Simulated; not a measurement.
# Sm2Cs2Cd2Se6, PBE: a self-consistent calculation at fixed positions

Program: an electronic-structure code (development build), plane waves with its own PAW datasets. The cell is strained, with displaced atoms. It was generated, and needn't be a real material.

## Input

Lengths are in Å, energies in eV and positions fractional. Keys for the starting density, mixing and convergence are left out.

```yaml
crystal:
  lattice:
    - [4.258559, 0.058826, -0.021049]
    - [2.021334, -8.052589, -0.037935]
    - [0.054838, -0.038914, -11.109121]
  atoms:
    - { symbol: Sm, position: [0.016866, 0.995658, 0.997508] }
    - { symbol: Sm, position: [0.974279, 0.002729, 0.493704] }
    - { symbol: Cs, position: [0.760114, 0.515977, 0.757697] }
    - { symbol: Cs, position: [0.28987, 0.469463, 0.246848] }
    - { symbol: Cd, position: [0.444721, 0.085608, 0.748356] }
    - { symbol: Cd, position: [0.518325, 0.929142, 0.252094] }
    - { symbol: Se, position: [0.371887, 0.245549, 0.945161] }
    - { symbol: Se, position: [0.647428, 0.761262, 0.44914] }
    - { symbol: Se, position: [0.62491, 0.749325, 0.051216] }
    - { symbol: Se, position: [0.358901, 0.25338, 0.553591] }
    - { symbol: Se, position: [0.055854, 0.880405, 0.747328] }
    - { symbol: Se, position: [0.975536, 0.111878, 0.246312] }
kpoints:
  mp_grid: { grid: [4, 3, 2], shift: [0.0, 0.0, 0.5] }
magnetization:
  spin_polarized: false
scf:
  occupations: { method: fermi_dirac }
  lower_state_search: "off"
hamiltonian:
  pseudopotentials: { kind: paw }
  xc: pbe
basis:
  ecutwfc: 420
```

## Result

- Free energy: -77160.5840 eV per cell, -6430.0487 eV per atom (its zero depends on the PAW datasets)
- Energy extrapolated to zero smearing: -77159.7693 eV per cell
- Valence electrons: 186
- k-points at the start of the run: 12
- Spin: not polarised

Electrons near each atom are the smooth valence density's integral over a sphere (radii in Å: Sm 1.40, Cs 1.40, Cd 1.40, Se 1.40). The spheres may overlap, only waves up to 11 Å⁻¹ are summed, and the values aren't ionic charges.

| Atom | Electrons |
|---|---|
| Sm 1 | 13.63 |
| Sm 2 | 13.66 |
| Cs 3 | 6.70 |
| Cs 4 | 6.69 |
| Cd 5 | 18.87 |
| Cd 6 | 18.89 |
| Se 7 | 15.07 |
| Se 8 | 15.06 |
| Se 9 | 15.02 |
| Se 10 | 15.05 |
| Se 11 | 15.08 |
| Se 12 | 15.18 |

Long-wave Fourier components of the smooth valence density, as its integral over the cell times exp(-iG·r), in electrons:

| h k l | d, Å | Re | Im |
|---|---|---|---|
| 0 0 1 | 11.108 | 0.16 | 0.25 |
| 0 1 0 | 8.080 | 70.4 | -1.52 |
| 0 1 1 | 6.556 | 13.6 | -1.64 |
| 0 1 -1 | 6.512 | -15.8 | 2.23 |
| 0 0 2 | 5.554 | -5.11 | 0.86 |
| 0 1 2 | 4.592 | -14.6 | 3.41 |
| 0 1 -2 | 4.562 | -14.0 | 0.77 |
| 1 0 0 | 4.145 | -18.9 | -5.17 |
| 1 1 0 | 4.089 | -25.6 | -2.19 |
| 0 2 0 | 4.040 | -0.02 | 1.12 |
| 1 0 1 | 3.893 | 15.4 | -2.07 |
| 1 0 -1 | 3.873 | -18.3 | -3.98 |
| 1 1 1 | 3.852 | -18.6 | -5.56 |
| 1 1 -1 | 3.824 | 23.3 | -3.30 |

This state isn't known to be the ground state.
